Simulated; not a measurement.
# Li4N4C4, a composed functional: a self-consistent calculation at fixed positions

Program: an electronic-structure code (development build), plane waves with its own PAW datasets. The cell is disordered. It was generated, and needn't be a real material.

## Input

Lengths are in Å, energies in eV and positions fractional. Keys for the starting density, mixing and convergence are left out.

```yaml
crystal:
  lattice:
    - [4.505314, 0.360599, -0.363664]
    - [0.841641, 5.014583, 0.010917]
    - [-1.021885, 0.921611, 4.115997]
  atoms:
    - { symbol: Li, position: [0.759074, 0.462899, 0.019154] }
    - { symbol: Li, position: [0.359294, 0.722712, 0.491602] }
    - { symbol: Li, position: [0.260377, 0.408231, 0.949118] }
    - { symbol: Li, position: [0.242375, 0.288592, 0.471003] }
    - { symbol: "N", position: [0.316609, 0.806119, 0.938921] }
    - { symbol: "N", position: [0.672906, 0.809146, 0.187022] }
    - { symbol: "N", position: [0.810852, 0.478887, 0.570715] }
    - { symbol: "N", position: [0.959961, 0.743591, 0.597935] }
    - { symbol: C, position: [0.637643, 0.983609, 0.554619] }
    - { symbol: C, position: [0.908801, 0.853323, 0.955853] }
    - { symbol: C, position: [0.120439, 0.071749, 0.097757] }
    - { symbol: C, position: [0.854897, 0.047691, 0.303339] }
kpoints:
  mp_grid: { grid: [5, 4, 5], shift: [0.5, 0.0, 0.0] }
magnetization:
  spin_polarized: false
scf:
  occupations: { method: cold, width: 0.0421 }
  lower_state_search: "off"
hamiltonian:
  pseudopotentials: { kind: paw }
  xc: { exchange: pbe, correlation: pbe }
basis:
  ecutwfc: 420
```

## Result

- Free energy: -3336.6560 eV per cell, -278.0547 eV per atom (its zero depends on the PAW datasets)
- Energy extrapolated to zero smearing: -3336.6561 eV per cell
- Valence electrons: 48
- k-points at the start of the run: 51
- Spin: not polarised

Electrons near each atom are the smooth valence density's integral over a sphere (radii in Å: Li 1.40, N 1.02, C 1.06). The spheres may overlap, only waves up to 11 Å⁻¹ are summed, and the values aren't ionic charges.

| Atom | Electrons |
|---|---|
| Li 1 | 3.76 |
| Li 2 | 4.07 |
| Li 3 | 3.62 |
| Li 4 | 3.31 |
| N 5 | 4.81 |
| N 6 | 4.96 |
| N 7 | 4.71 |
| N 8 | 5.14 |
| C 9 | 3.99 |
| C 10 | 3.97 |
| C 11 | 3.80 |
| C 12 | 3.97 |

Long-wave Fourier components of the smooth valence density, as its integral over the cell times exp(-iG·r), in electrons:

| h k l | d, Å | Re | Im |
|---|---|---|---|
| 0 1 0 | 4.760 | 4.29 | 10.1 |
| 1 0 0 | 4.120 | 4.97 | 4.75 |
| 0 0 1 | 4.004 | -0.28 | -0.82 |
| 1 1 0 | 3.745 | -2.46 | -0.87 |
| 1 0 -1 | 3.562 | -2.57 | -5.87 |
| 0 1 1 | 3.559 | 0.26 | -3.57 |
| 1 1 -1 | 2.902 | 5.36 | -3.08 |
| 1 -1 -1 | 2.804 | -2.06 | 5.45 |
| 0 1 -1 | 2.731 | 3.48 | 5.07 |
| 1 -1 0 | 2.723 | 2.01 | 0.75 |
| 1 1 1 | 2.594 | 1.68 | -2.23 |
| 1 0 1 | 2.471 | 1.70 | -1.94 |
| 1 2 0 | 2.411 | 0.18 | 5.43 |
| 0 2 0 | 2.380 | -1.33 | 5.64 |

This state isn't known to be the ground state.
